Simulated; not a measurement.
# Nd2F2S2, a composed functional: a self-consistent calculation at fixed positions

Program: an electronic-structure code (development build), plane waves with its own PAW datasets. The cell is disordered. It was generated, and needn't be a real material.

## Input

Lengths are in Å, energies in eV and positions fractional. Keys for the starting density, mixing and convergence are left out.

```yaml
crystal:
  lattice:
    - [5.348123, -0.64343, -1.351536]
    - [-0.642116, 4.253444, 0.438456]
    - [-1.092343, 0.604678, 5.426251]
  atoms:
    - { symbol: Nd, position: [0.598882, 0.432415, 0.587656] }
    - { symbol: Nd, position: [0.291811, 0.723013, 0.875814] }
    - { symbol: F, position: [0.998702, 0.157181, 0.71542] }
    - { symbol: F, position: [0.507658, 0.224372, 0.132882] }
    - { symbol: S, position: [0.862211, 0.957644, 0.308576] }
    - { symbol: S, position: [0.253231, 0.897348, 0.31336] }
kpoints:
  mp_grid: { grid: [4, 5, 4], shift: [0.0, 0.5, 0.5] }
magnetization:
  spin_polarized: false
scf:
  occupations: { method: fermi_dirac, width: 0.0451 }
  lower_state_search: "off"
hamiltonian:
  pseudopotentials: { kind: paw }
  xc:
    exchange: { pbe: { weight: 1.0, kappa: 0.83, mu: 0.2624 } }
    correlation: lyp
basis:
  ecutwfc: 420
```

## Result

- Free energy: -18192.0952 eV per cell, -3032.0159 eV per atom (its zero depends on the PAW datasets)
- Energy extrapolated to zero smearing: -18191.9815 eV per cell
- Valence electrons: 54
- k-points at the start of the run: 40
- Spin: not polarised

Electrons near each atom are the smooth valence density's integral over a sphere (radii in Å: Nd 1.40, F 0.96, S 1.32). The spheres may overlap, only waves up to 11 Å⁻¹ are summed, and the values aren't ionic charges.

| Atom | Electrons |
|---|---|
| Nd 1 | 11.61 |
| Nd 2 | 11.58 |
| F 3 | 6.70 |
| F 4 | 6.74 |
| S 5 | 5.35 |
| S 6 | 5.51 |

Long-wave Fourier components of the smooth valence density, as the integral over the cell of the density times exp(-iG·r), in electrons:

| h k l | d, Å | Re | Im |
|---|---|---|---|
| 0 0 1 | 4.962 | -1.96 | 5.61 |
| 1 0 0 | 4.885 | -7.98 | -4.55 |
| 1 0 -1 | 4.492 | -4.58 | -13.1 |
| 0 1 0 | 4.114 | 1.60 | -2.57 |
| 1 -1 -1 | 3.636 | -1.77 | 3.47 |
| 1 -1 0 | 3.522 | -0.53 | -4.92 |
| 0 1 1 | 3.389 | 2.37 | -3.13 |
| 0 1 -1 | 2.984 | 3.16 | 9.11 |
| 1 0 1 | 2.943 | 0.08 | -3.24 |
| 1 1 0 | 2.871 | 17.2 | -0.83 |
| 1 0 -2 | 2.688 | -16.6 | -4.93 |
| 1 1 -1 | 2.657 | -11.3 | -3.23 |
| 2 0 -1 | 2.651 | -4.17 | 4.11 |
| 2 -1 -1 | 2.599 | 5.94 | -6.32 |

A later search on this cell and these settings reached a state 1.6 meV per atom lower, so the state above isn't the ground state. Spin polarisation was switched off, and a magnetic state may lie much lower.
